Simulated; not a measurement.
# Pb2Sb2O4Cl2, a composed functional: a self-consistent calculation at fixed positions

Program: an electronic-structure code (development build), plane waves with its own PAW datasets. The cell is strained, with displaced atoms. It was generated, and needn't be a real material.

## Input

Lengths are in Å, energies in eV and positions fractional. Keys for the starting density, mixing and convergence are left out.

```yaml
crystal:
  lattice:
    - [5.628659, -0.008392, 0.008894]
    - [2.8235, -6.181456, 0.012597]
    - [-0.008648, 0.007252, -5.533133]
  atoms:
    - { symbol: Pb, position: [0.384192, 0.239774, 0.748268] }
    - { symbol: Pb, position: [0.615008, 0.761435, 0.246811] }
    - { symbol: Sb, position: [0.085847, 0.840286, 0.753145] }
    - { symbol: Sb, position: [0.908636, 0.161251, 0.250469] }
    - { symbol: O, position: [0.221848, 0.000686, 0.005294] }
    - { symbol: O, position: [0.786232, 0.006178, 0.500837] }
    - { symbol: O, position: [0.788017, 0.999504, 0.999215] }
    - { symbol: O, position: [0.22954, 0.003249, 0.505805] }
    - { symbol: Cl, position: [0.740803, 0.501634, 0.737328] }
    - { symbol: Cl, position: [0.257804, 0.487014, 0.247964] }
kpoints:
  mp_grid: { grid: [4, 3, 3], shift: [0.5, 0.0, 0.5] }
magnetization:
  spin_polarized: false
scf:
  occupations: { method: gaussian, width: 0.0976 }
  lower_state_search: "off"
hamiltonian:
  pseudopotentials: { kind: paw }
  xc: { exchange: r2scan, correlation: pbesol }
basis:
  ecutwfc: 500
```

## Result

- Free energy: -41344.8201 eV per cell, -4134.4820 eV per atom (its zero depends on the PAW datasets)
- Energy extrapolated to zero smearing: -41344.8201 eV per cell
- Valence electrons: 96
- k-points at the start of the run: 18
- Spin: not polarised

Electrons near each atom are the smooth valence density's integral over a sphere (radii in Å: Pb 1.40, Sb 1.40, O 0.95, Cl 1.28). The spheres may overlap, only waves up to 11 Å⁻¹ are summed, and the values aren't ionic charges.

| Atom | Electrons |
|---|---|
| Pb 1 | 11.74 |
| Pb 2 | 11.73 |
| Sb 3 | 13.14 |
| Sb 4 | 13.18 |
| O 5 | 5.74 |
| O 6 | 5.76 |
| O 7 | 5.77 |
| O 8 | 5.71 |
| Cl 9 | 6.23 |
| Cl 10 | 6.23 |

Long-wave Fourier components of the smooth valence density, as its integral over the cell times exp(-iG·r), in electrons:

| h k l | d, Å | Re | Im |
|---|---|---|---|
| 0 1 0 | 6.177 | 25.6 | -0.86 |
| 0 0 1 | 5.533 | -0.08 | 0.06 |
| 1 1 0 | 5.128 | 10.4 | 0.03 |
| 1 0 0 | 5.116 | 7.73 | 0.12 |
| 0 1 -1 | 4.127 | 0.07 | 0.70 |
| 0 1 1 | 4.116 | 0.80 | 0.87 |
| 1 1 -1 | 3.768 | 12.9 | 0.14 |
| 1 0 -1 | 3.760 | -13.3 | -0.50 |
| 1 1 1 | 3.754 | -12.4 | 0.70 |
| 1 0 1 | 3.753 | 14.1 | -0.17 |
| 1 2 0 | 3.328 | 16.6 | -0.30 |
| 1 -1 0 | 3.319 | 14.3 | -0.08 |
| 0 2 0 | 3.089 | 2.67 | 0.17 |
| 1 2 -1 | 2.857 | 34.2 | 0.39 |

This state isn't known to be the ground state.
